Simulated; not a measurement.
# FeAlF4, r2SCAN: a self-consistent calculation at fixed positions

Program: an electronic-structure code (development build), plane waves with its own PAW datasets. The cell is a crystal's, with a point defect. It was generated, and needn't be a real material.

## Input

Lengths are in Å, energies in eV and positions fractional. Keys for the starting density, mixing and convergence are left out.

```yaml
crystal:
  lattice:
    - [0.03493, -0.035038, 3.410433]
    - [3.73639, -3.138321, 1.772236]
    - [3.720209, 3.160776, -1.699292]
  atoms:
    - { symbol: Fe, position: [0.995934, 0.06611, 0.022444] }
    - { symbol: Al, position: [0.004794, 0.493297, 0.484403] }
    - { symbol: F, position: [0.98164, 0.748534, 0.713034] }
    - { symbol: F, position: [0.082927, 0.257712, 0.284106] }
    - { symbol: F, position: [0.494188, 0.476989, 0.523676] }
    - { symbol: F, position: [0.319821, 0.228193, 0.786165] }
kpoints:
  mp_grid: { grid: [6, 4, 4], shift: [0.5, 0.5, 0.5] }
magnetization:
  spin_polarized: false
scf:
  occupations: { method: fermi_dirac }
  lower_state_search: "off"
hamiltonian:
  pseudopotentials: { kind: paw }
  xc: r2scan
total_charge: -1
basis:
  ecutwfc: 500
```

## Result

- Free energy: -8259.2272 eV per cell, -1376.5379 eV per atom (its zero depends on the PAW datasets)
- Energy extrapolated to zero smearing: -8259.2205 eV per cell
- Valence electrons: 48
- k-points at the start of the run: 48
- Spin: not polarised

Electrons near each atom are the smooth valence density's integral over a sphere (radii in Å: Fe 1.40, Al 1.40, F 0.96). The spheres may overlap, only waves up to 11 Å⁻¹ are summed, and the values aren't ionic charges.

| Atom | Electrons |
|---|---|
| Fe 1 | 16.01 |
| Al 2 | 5.83 |
| F 3 | 6.80 |
| F 4 | 6.98 |
| F 5 | 6.96 |
| F 6 | 6.85 |

Long-wave Fourier components of the smooth valence density, as its integral over the cell times exp(-iG·r), in electrons:

| h k l | d, Å | Re | Im |
|---|---|---|---|
| 0 0 1 | 4.810 | 4.62 | 4.97 |
| 0 1 0 | 4.781 | 5.52 | -12.6 |
| 0 1 1 | 3.728 | 12.0 | -7.10 |
| 0 1 -1 | 3.131 | 22.8 | -3.69 |
| 1 1 0 | 3.124 | 6.72 | -0.88 |
| 1 0 -1 | 3.077 | 12.0 | 3.99 |
| 1 1 -1 | 3.020 | 17.4 | -1.75 |
| 1 0 0 | 2.970 | 14.1 | -6.94 |
| 0 0 2 | 2.405 | 1.30 | -2.39 |
| 0 2 0 | 2.390 | -2.82 | -6.74 |
| 1 2 0 | 2.364 | -5.33 | -1.97 |
| 1 1 1 | 2.346 | -6.18 | -7.58 |
| 1 0 -2 | 2.330 | -4.17 | 8.06 |
| 0 1 2 | 2.315 | 8.60 | -1.31 |

This state isn't known to be the ground state.
